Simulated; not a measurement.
# Tl3Y3Mg3, PBE: a self-consistent calculation at fixed positions

Program: an electronic-structure code (development build), plane waves with its own PAW datasets. The cell is strained, with displaced atoms. It was generated, and needn't be a real material.

## Input

Lengths are in Å, energies in eV and positions fractional. Keys for the starting density, mixing and convergence are left out.

```yaml
crystal:
  lattice:
    - [3.834597, 6.604905, 0.066937]
    - [-3.838551, 6.607188, 0.032038]
    - [0.021384, 0.035013, 4.648732]
  atoms:
    - { symbol: Tl, position: [0.338244, 0.322658, 0.49332] }
    - { symbol: Tl, position: [0.666776, 0.650074, 0.534368] }
    - { symbol: "Y", position: [0.544306, 0.461976, 0.024451] }
    - { symbol: "Y", position: [0.429097, 0.010033, 0.99084] }
    - { symbol: "Y", position: [0.977217, 0.601843, 0.019184] }
    - { symbol: Tl, position: [0.987023, 0.976603, 0.96068] }
    - { symbol: Mg, position: [0.227041, 0.725274, 0.560584] }
    - { symbol: Mg, position: [0.721198, 0.026939, 0.52083] }
    - { symbol: Mg, position: [0.988508, 0.246791, 0.509209] }
kpoints:
  mp_grid: { grid: [3, 3, 4], shift: [0.5, 0.0, 0.5] }
magnetization:
  spin_polarized: false
scf:
  occupations: { method: fermi_dirac }
  lower_state_search: "off"
hamiltonian:
  pseudopotentials: { kind: paw }
  xc: pbe
basis:
  ecutwfc: 420
```

## Result

- Free energy: -51652.0666 eV per cell, -5739.1185 eV per atom (its zero depends on the PAW datasets)
- Energy extrapolated to zero smearing: -51652.0249 eV per cell
- Valence electrons: 102
- k-points at the start of the run: 18
- Spin: not polarised

Electrons near each atom are the smooth valence density's integral over a sphere (radii in Å: Tl 1.40, Y 1.40, Mg 1.40). The spheres may overlap, only waves up to 11 Å⁻¹ are summed, and the values aren't ionic charges.

| Atom | Electrons |
|---|---|
| Tl 1 | 11.54 |
| Tl 2 | 11.50 |
| Y 3 | 8.80 |
| Y 4 | 8.76 |
| Y 5 | 8.81 |
| Tl 6 | 11.49 |
| Mg 7 | 9.02 |
| Mg 8 | 9.00 |
| Mg 9 | 8.88 |

Long-wave Fourier components of the smooth valence density, as the integral over the cell of the density times exp(-iG·r), in electrons:

| h k l | d, Å | Re | Im |
|---|---|---|---|
| 0 1 0 | 6.637 | 0.16 | 1.75 |
| 1 0 0 | 6.633 | 0.40 | 1.59 |
| 1 1 0 | 6.606 | 2.40 | 5.13 |
| 0 0 1 | 4.648 | -11.5 | 7.15 |
| 1 -1 0 | 3.837 | 10.5 | 1.78 |
| 1 0 1 | 3.834 | 4.35 | 1.51 |
| 1 1 1 | 3.829 | 3.88 | 4.23 |
| 1 2 0 | 3.821 | 5.22 | 10.4 |
| 2 1 0 | 3.818 | 14.6 | -3.51 |
| 0 1 -1 | 3.808 | 9.47 | 2.32 |
| 0 1 1 | 3.807 | 1.20 | 9.78 |
| 1 0 -1 | 3.779 | 3.63 | -2.28 |
| 1 1 -1 | 3.775 | 2.66 | -3.05 |
| 0 2 0 | 3.318 | 5.26 | -7.66 |

This state isn't known to be the ground state.
